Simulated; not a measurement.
# Rb2Br5YCr2, r2SCAN: a self-consistent calculation at fixed positions

Program: an electronic-structure code (development build), plane waves with its own PAW datasets. The cell is a crystal's, with a point defect. It was generated, and needn't be a real material.

## Input

Lengths are in Å, energies in eV and positions fractional. Keys for the starting density, mixing and convergence are left out.

```yaml
crystal:
  lattice:
    - [7.31895, -0.034677, 0.04441]
    - [-3.689506, 6.499819, -0.111298]
    - [0.037696, -0.087322, 6.322984]
  atoms:
    - { symbol: Rb, position: [0.309117, 0.655052, 0.751708] }
    - { symbol: Rb, position: [0.666869, 0.352754, 0.239818] }
    - { symbol: Br, position: [0.168897, 0.318329, 0.240401] }
    - { symbol: Br, position: [0.817455, 0.164724, 0.773351] }
    - { symbol: "Y", position: [0.678758, 0.856839, 0.263802] }
    - { symbol: Br, position: [0.816022, 0.646448, 0.748984] }
    - { symbol: Br, position: [0.162807, 0.836137, 0.257905] }
    - { symbol: Br, position: [0.344285, 0.179336, 0.744525] }
    - { symbol: Cr, position: [0.998028, 0.979658, 0.989601] }
    - { symbol: Cr, position: [0.000732, 0.996728, 0.512238] }
kpoints:
  mp_grid: { grid: [3, 3, 3], shift: [0.0, 0.0, 0.5] }
magnetization:
  spin_polarized: false
scf:
  occupations: { method: fermi_dirac, width: 0.1481 }
  lower_state_search: "off"
hamiltonian:
  pseudopotentials: { kind: paw }
  xc: r2scan
total_charge: 2
basis:
  ecutwfc: 500
```

## Result

- Free energy: -31162.7725 eV per cell, -3116.2772 eV per atom (its zero depends on the PAW datasets)
- Energy extrapolated to zero smearing: -31162.2871 eV per cell
- Valence electrons: 90
- k-points at the start of the run: 14
- Spin: not polarised

Electrons near each atom are the smooth valence density's integral over a sphere (radii in Å: Rb 1.40, Br 1.40, Y 1.40, Cr 1.40). The spheres may overlap, only waves up to 11 Å⁻¹ are summed, and the values aren't ionic charges.

| Atom | Electrons |
|---|---|
| Rb 1 | 7.42 |
| Rb 2 | 7.42 |
| Br 3 | 6.03 |
| Br 4 | 5.99 |
| Y 5 | 8.87 |
| Br 6 | 6.01 |
| Br 7 | 6.06 |
| Br 8 | 6.04 |
| Cr 9 | 12.97 |
| Cr 10 | 12.99 |

Long-wave Fourier components of the smooth valence density, as its integral over the cell times exp(-iG·r), in electrons:

| h k l | d, Å | Re | Im |
|---|---|---|---|
| 0 1 0 | 6.480 | 24.7 | 2.96 |
| 1 -1 0 | 6.398 | 25.1 | -0.34 |
| 1 0 0 | 6.348 | 22.5 | 3.26 |
| 0 0 1 | 6.321 | 0.46 | -1.08 |
| 0 1 -1 | 4.588 | -0.82 | 1.24 |
| 1 -1 1 | 4.551 | -0.62 | -2.07 |
| 1 0 -1 | 4.486 | -4.28 | -1.10 |
| 1 0 1 | 4.472 | 5.11 | 2.28 |
| 0 1 1 | 4.464 | -0.60 | -2.16 |
| 1 -1 -1 | 4.444 | -0.90 | 0.64 |
| 1 -2 0 | 3.735 | 25.9 | 0.93 |
| 1 1 0 | 3.706 | 20.9 | 3.81 |
| 2 -1 0 | 3.659 | 20.6 | 0.02 |
| 1 -2 1 | 3.259 | 1.46 | -3.06 |

This state isn't known to be the ground state.
